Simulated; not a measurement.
# B2O6V2, PBE +U: a self-consistent calculation at fixed positions

Program: an electronic-structure code (development build), plane waves with its own PAW datasets. The cell matches entry 2310095 of the Crystallography Open Database, at 1.026 times its volume per atom.

## Input

Lengths are in Å, energies in eV and positions fractional. Keys for the starting density, mixing and convergence are left out.

```yaml
crystal:
  lattice:
    - [2.30582012, 1.33126447, 4.81366296]
    - [-2.30582012, 1.33126447, 4.81366296]
    - [0.0, -2.66252893, 4.81366296]
  atoms:
    - { symbol: B, position: [0.25, 0.25, 0.25] }
    - { symbol: B, position: [0.75, 0.75, 0.75] }
    - { symbol: O, position: [0.95, 0.25, 0.55] }
    - { symbol: O, position: [0.55, 0.95, 0.25] }
    - { symbol: O, position: [0.25, 0.55, 0.95] }
    - { symbol: O, position: [0.05, 0.75, 0.45] }
    - { symbol: O, position: [0.45, 0.05, 0.75] }
    - { symbol: O, position: [0.75, 0.45, 0.05] }
    - { symbol: V, position: [0.0, 0.0, 0.0] }
    - { symbol: V, position: [0.5, 0.5, 0.5] }
kpoints:
  mp_grid: { grid: [5, 5, 5], shift: [0.0, 0.0, 0.0] }
magnetization:
  spin_polarized: true
scf:
  occupations: { method: fermi_dirac }
hamiltonian:
  pseudopotentials: { kind: paw }
  xc: pbe
  hubbard:
    projectors: all-electron-ortho-atomic
    sites: [{ species: V, l: d, u_eff: 5.48 }]
basis:
  ecutwfc: 420
```

## Result

- Free energy: -9543.6612 eV per cell, -954.3661 eV per atom (its zero depends on the PAW datasets)
- Energy extrapolated to zero smearing: -9543.6612 eV per cell
- Valence electrons: 68
- k-points at the start of the run: 19
- Spin: collinear
- Total spin moment of the cell: about 4.0 μB

Electrons near each atom are the smooth valence density's integral over a sphere (radii in Å: B 1.15, O 0.95, V 1.40). The spheres may overlap, only waves up to 11 Å⁻¹ are summed, and the values aren't ionic charges. The spin moments are the program's own, from other spheres that don't overlap.

| Atom | Electrons | Spin moment, μB |
|---|---|---|
| B 1 | 5.25 | 0.01 |
| B 2 | 5.25 | 0.01 |
| O 3 | 5.95 | -0.02 |
| O 4 | 5.95 | -0.02 |
| O 5 | 5.95 | -0.02 |
| O 6 | 5.95 | -0.02 |
| O 7 | 5.95 | -0.02 |
| O 8 | 5.95 | -0.02 |
| V 9 | 12.59 | 1.59 |
| V 10 | 12.59 | 1.59 |

Long-wave Fourier components of the smooth valence density, as its integral over the cell times exp(-iG·r), in electrons:

| h k l | d, Å | Re | Im |
|---|---|---|---|
| 0 1 1 | 3.495 | 11.4 | 0.00 |
| 1 0 1 | 3.495 | 11.4 | 0.00 |
| 1 1 0 | 3.495 | 11.4 | 0.00 |
| 1 1 2 | 2.678 | 20.2 | 0.00 |
| 1 2 1 | 2.678 | 20.2 | 0.00 |
| 2 1 1 | 2.678 | 20.2 | 0.00 |
| 2 2 2 | 2.407 | -10.6 | 0.00 |
| 0 1 -1 | 2.306 | 4.06 | 0.00 |
| 1 0 -1 | 2.306 | 4.06 | 0.00 |
| 1 -1 0 | 2.306 | 4.06 | 0.00 |
| 0 1 2 | 2.079 | -16.1 | 0.00 |
| 1 0 2 | 2.079 | 16.1 | 0.00 |
| 0 2 1 | 2.079 | 16.1 | 0.00 |
| 1 2 0 | 2.079 | -16.1 | 0.00 |

This state isn't known to be the ground state.
